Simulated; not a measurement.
# P4K4Pd2Sn, r2SCAN +U: a self-consistent calculation at fixed positions

Program: an electronic-structure code (development build), plane waves with its own PAW datasets. The cell is a crystal's, with a point defect. It was generated, and needn't be a real material.

## Input

Lengths are in Å, energies in eV and positions fractional. Keys for the starting density, mixing and convergence are left out.

```yaml
crystal:
  lattice:
    - [6.659891, -0.051214, 0.044085]
    - [3.385947, -7.347173, 0.08448]
    - [-0.040928, 0.053012, -6.136055]
  atoms:
    - { symbol: P, position: [0.282803, 0.775065, 0.737818] }
    - { symbol: P, position: [0.714245, 0.206447, 0.250668] }
    - { symbol: P, position: [0.064969, 0.222863, 0.233378] }
    - { symbol: P, position: [0.925856, 0.78954, 0.754993] }
    - { symbol: K, position: [0.398993, 0.150689, 0.728192] }
    - { symbol: K, position: [0.576527, 0.830505, 0.236129] }
    - { symbol: Pd, position: [0.003608, 0.003526, 0.006475] }
    - { symbol: Pd, position: [0.006615, 0.976245, 0.517946] }
    - { symbol: K, position: [0.712114, 0.574082, 0.751084] }
    - { symbol: K, position: [0.306474, 0.421146, 0.25926] }
    - { symbol: Sn, position: [0.232326, 0.567314, 0.722547] }
kpoints:
  mp_grid: { grid: [3, 3, 3], shift: [0.0, 0.0, 0.5] }
magnetization:
  spin_polarized: false
scf:
  occupations: { method: fermi_dirac, width: 0.1094 }
  lower_state_search: "off"
hamiltonian:
  pseudopotentials: { kind: paw }
  xc: r2scan
  hubbard:
    projectors: all-electron-ortho-atomic
    sites: [{ species: Pd, l: d, u_eff: 2.45 }]
total_charge: -1
basis:
  ecutwfc: 500
```

## Result

- Free energy: -29202.8735 eV per cell, -2654.8067 eV per atom (its zero depends on the PAW datasets)
- Energy extrapolated to zero smearing: -29202.7783 eV per cell
- Valence electrons: 107
- k-points at the start of the run: 14
- Spin: not polarised

Electrons near each atom are the smooth valence density's integral over a sphere (radii in Å: P 1.39, K 1.40, Pd 1.40, Sn 1.40). The spheres may overlap, only waves up to 11 Å⁻¹ are summed, and the values aren't ionic charges.

| Atom | Electrons |
|---|---|
| P 1 | 5.94 |
| P 2 | 4.53 |
| P 3 | 4.48 |
| P 4 | 5.26 |
| K 5 | 7.87 |
| K 6 | 7.82 |
| Pd 7 | 17.46 |
| Pd 8 | 17.47 |
| K 9 | 8.01 |
| K 10 | 8.07 |
| Sn 11 | 13.49 |

Eigenvalues of the Hubbard occupation matrices (for one spin):

- Pd 7 4d: 0.83 0.95 0.98 0.99 0.99
- Pd 8 4d: 0.83 0.95 0.98 0.99 0.99

Long-wave Fourier components of the smooth valence density, as its integral over the cell times exp(-iG·r), in electrons:

| h k l | d, Å | Re | Im |
|---|---|---|---|
| 0 1 0 | 7.320 | 19.8 | 7.32 |
| 0 0 1 | 6.135 | -2.54 | 13.1 |
| 1 1 0 | 6.096 | 25.1 | 11.3 |
| 1 0 0 | 6.027 | 22.0 | -13.5 |
| 0 1 -1 | 4.742 | 15.1 | 6.08 |
| 0 1 1 | 4.663 | -10.8 | -10.7 |
| 1 1 -1 | 4.366 | 5.95 | -8.19 |
| 1 0 -1 | 4.310 | -7.43 | 0.05 |
| 1 0 1 | 4.289 | 8.80 | 6.69 |
| 1 1 1 | 4.284 | -6.48 | -1.95 |
| 1 2 0 | 3.965 | 24.7 | -4.69 |
| 1 -1 0 | 3.908 | 28.7 | 5.80 |
| 0 2 0 | 3.660 | 24.8 | -3.91 |
| 1 2 -1 | 3.363 | 17.6 | 3.30 |

This state isn't known to be the ground state.
